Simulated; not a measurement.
# CuBa11O12, PBE: a self-consistent calculation at fixed positions

Program: an electronic-structure code (development build), plane waves with its own PAW datasets. The cell is a crystal's, with a point defect. It was generated, and needn't be a real material.

## Input

Lengths are in Å, energies in eV and positions fractional. Keys for the starting density, mixing and convergence are left out.

```yaml
crystal:
  lattice:
    - [0.0, 5.58161151, 5.58161151]
    - [5.58161151, 0.0, 5.58161151]
    - [8.37241727, 8.37241727, 0.0]
  atoms:
    - { symbol: Cu, position: [0.0, 0.0, 0.0], spin: 1.0 }
    - { symbol: Ba, position: [0.0, 0.0, 0.333333333] }
    - { symbol: Ba, position: [0.0, 0.0, 0.666666667] }
    - { symbol: Ba, position: [0.0, 0.5, 0.0] }
    - { symbol: Ba, position: [0.0, 0.5, 0.333333333] }
    - { symbol: Ba, position: [0.0, 0.5, 0.666666667] }
    - { symbol: Ba, position: [0.5, 0.0, 0.0] }
    - { symbol: Ba, position: [0.5, 0.0, 0.333333333] }
    - { symbol: Ba, position: [0.5, 0.0, 0.666666667] }
    - { symbol: Ba, position: [0.5, 0.5, 0.0] }
    - { symbol: Ba, position: [0.5, 0.5, 0.333333333] }
    - { symbol: Ba, position: [0.5, 0.5, 0.666666667] }
    - { symbol: O, position: [0.25, 0.25, 0.166666667] }
    - { symbol: O, position: [0.25, 0.25, 0.5] }
    - { symbol: O, position: [0.25, 0.25, 0.833333333] }
    - { symbol: O, position: [0.25, 0.75, 0.166666667] }
    - { symbol: O, position: [0.25, 0.75, 0.5] }
    - { symbol: O, position: [0.25, 0.75, 0.833333333] }
    - { symbol: O, position: [0.75, 0.25, 0.166666667] }
    - { symbol: O, position: [0.75, 0.25, 0.5] }
    - { symbol: O, position: [0.75, 0.25, 0.833333333] }
    - { symbol: O, position: [0.75, 0.75, 0.166666667] }
    - { symbol: O, position: [0.75, 0.75, 0.5] }
    - { symbol: O, position: [0.75, 0.75, 0.833333333] }
kpoints:
  mp_grid: { grid: [3, 3, 2], shift: [0.0, 0.0, 0.5] }
magnetization:
  spin_polarized: true
scf:
  occupations: { method: gaussian, width: 0.0818 }
hamiltonian:
  pseudopotentials: { kind: paw }
  xc: pbe
basis:
  ecutwfc: 420
```

## Result

- Free energy: -78903.5152 eV per cell, -3287.6465 eV per atom (its zero depends on the PAW datasets)
- Energy extrapolated to zero smearing: -78903.4921 eV per cell
- Valence electrons: 201
- k-points at the start of the run: 6
- Spin: collinear

Electrons near each atom are the smooth valence density's integral over a sphere (radii in Å: Cu 1.40, Ba 1.40, O 0.95). The spheres may overlap, only waves up to 11 Å⁻¹ are summed, and the values aren't ionic charges. The spin moments are the program's own, from other spheres that don't overlap.

| Atom | Electrons | Spin moment, μB |
|---|---|---|
| Cu 1 | 17.72 | 0.30 |
| Ba 2 | 7.40 | 0.00 |
| Ba 3 | 7.40 | 0.00 |
| Ba 4 | 7.39 | 0.00 |
| Ba 5 | 7.40 | 0.00 |
| Ba 6 | 7.40 | 0.00 |
| Ba 7 | 7.39 | 0.00 |
| Ba 8 | 7.40 | 0.00 |
| Ba 9 | 7.40 | 0.00 |
| Ba 10 | 7.39 | 0.00 |
| Ba 11 | 7.40 | 0.01 |
| Ba 12 | 7.40 | 0.01 |
| O 13 | 5.57 | 0.01 |
| O 14 | 5.57 | 0.02 |
| O 15 | 5.51 | 0.10 |
| O 16 | 5.51 | 0.10 |
| O 17 | 5.56 | 0.03 |
| O 18 | 5.51 | 0.10 |
| O 19 | 5.51 | 0.10 |
| O 20 | 5.56 | 0.03 |
| O 21 | 5.51 | 0.10 |
| O 22 | 5.51 | 0.10 |
| O 23 | 5.57 | 0.02 |
| O 24 | 5.57 | 0.01 |

Long-wave Fourier components of the smooth valence density, as its integral over the cell times exp(-iG·r), in electrons:

| h k l | d, Å | Re | Im |
|---|---|---|---|
| 0 0 1 | 9.668 | 9.63 | 0.00 |
| 1 1 1 | 6.836 | 10.0 | 0.00 |
| 0 1 1 | 6.445 | 10.1 | 0.00 |
| 1 0 1 | 6.445 | 10.1 | 0.00 |
| 0 1 0 | 6.445 | 10.1 | 0.00 |
| 1 0 0 | 6.445 | 10.1 | 0.00 |
| 1 1 2 | 5.582 | 10.4 | 0.00 |
| 1 1 0 | 5.582 | 10.2 | 0.00 |
| 0 0 2 | 4.834 | 10.6 | 0.00 |
| 0 1 2 | 4.689 | 10.5 | 0.00 |
| 1 0 2 | 4.689 | 10.5 | 0.00 |
| 0 1 -1 | 4.689 | 10.6 | 0.00 |
| 1 0 -1 | 4.689 | 10.6 | 0.00 |
| 1 1 3 | 3.947 | 10.9 | 0.00 |

This state isn't known to be the ground state.
